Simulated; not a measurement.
# F8Cs4Ag2, r2SCAN: a self-consistent calculation at fixed positions

Program: an electronic-structure code (development build), plane waves with its own PAW datasets. The cell is a slab in vacuum. It was generated, and needn't be a real material.

## Input

Lengths are in Å, energies in eV and positions fractional. Keys for the starting density, mixing and convergence are left out.

```yaml
crystal:
  lattice:
    - [4.63636, 0.0, 0.0]
    - [-0.055374, 4.628732, 0.0]
    - [0.0, 0.0, 28.97151491]
  atoms:
    - { symbol: F, position: [0.43974, 0.584378, 0.46413832] }
    - { symbol: F, position: [0.968876, 0.109491, 0.69997943] }
    - { symbol: F, position: [0.935635, 0.096226, 0.36502308] }
    - { symbol: F, position: [0.468014, 0.609398, 0.60814309] }
    - { symbol: Cs, position: [0.422853, 0.584936, 0.36299185] }
    - { symbol: Cs, position: [0.934729, 0.099423, 0.60001331] }
    - { symbol: Cs, position: [0.93184, 0.09502, 0.46933312] }
    - { symbol: Cs, position: [0.452419, 0.616642, 0.70660837] }
    - { symbol: F, position: [0.439924, 0.073138, 0.29339163] }
    - { symbol: F, position: [0.955624, 0.61051, 0.53166582] }
    - { symbol: F, position: [0.92517, 0.561835, 0.29523088] }
    - { symbol: F, position: [0.451182, 0.105339, 0.53344569] }
    - { symbol: Ag, position: [0.925675, 0.063145, 0.29551478] }
    - { symbol: Ag, position: [0.449541, 0.598249, 0.53470738] }
kpoints:
  mp_grid: { grid: [4, 4, 1], shift: [0.0, 0.0, 0.0] }
magnetization:
  spin_polarized: false
scf:
  occupations: { method: fermi_dirac }
  lower_state_search: "off"
hamiltonian:
  pseudopotentials: { kind: paw }
  xc: r2scan
efield:
  axis: 3
  dipole_correction: true
  amplitude: 0.226
basis:
  ecutwfc: 500
```

## Result

- Free energy: -44436.8988 eV per cell, -3174.0642 eV per atom (its zero depends on the PAW datasets)
- Energy extrapolated to zero smearing: -44436.8245 eV per cell
- Valence electrons: 130
- k-points at the start of the run: 10
- Spin: not polarised

Electrons near each atom are the smooth valence density's integral over a sphere (radii in Å: F 0.96, Cs 1.40, Ag 1.40). The spheres may overlap, only waves up to 11 Å⁻¹ are summed, and the values aren't ionic charges.

| Atom | Electrons |
|---|---|
| F 1 | 6.69 |
| F 2 | 6.67 |
| F 3 | 6.70 |
| F 4 | 6.68 |
| Cs 5 | 6.68 |
| Cs 6 | 6.70 |
| Cs 7 | 6.70 |
| Cs 8 | 6.67 |
| F 9 | 6.64 |
| F 10 | 6.68 |
| F 11 | 6.64 |
| F 12 | 6.68 |
| Ag 13 | 17.79 |
| Ag 14 | 17.91 |

Long-wave Fourier components of the smooth valence density, as its integral over the cell times exp(-iG·r), in electrons:

| h k l | d, Å | Re | Im |
|---|---|---|---|
| 0 0 1 | 28.971 | -84.4 | -15.1 |
| 0 0 2 | 14.486 | 5.31 | 2.08 |
| 0 0 3 | 9.657 | 15.7 | 27.6 |
| 0 0 4 | 7.243 | 23.1 | -38.9 |
| 0 0 5 | 5.794 | -45.5 | 21.7 |
| 0 0 6 | 4.829 | 14.6 | -2.02 |
| 1 0 0 | 4.636 | -1.06 | 2.96 |
| 0 1 0 | 4.629 | 1.64 | 2.37 |
| 1 0 1 | 4.578 | 18.9 | -14.3 |
| 1 0 -1 | 4.578 | 2.90 | 18.5 |
| 0 1 1 | 4.571 | -0.03 | -22.7 |
| 0 1 -1 | 4.571 | 17.4 | 8.70 |
| 1 0 2 | 4.415 | -31.4 | 4.42 |
| 1 0 -2 | 4.415 | -20.7 | -24.6 |

This state isn't known to be the ground state.
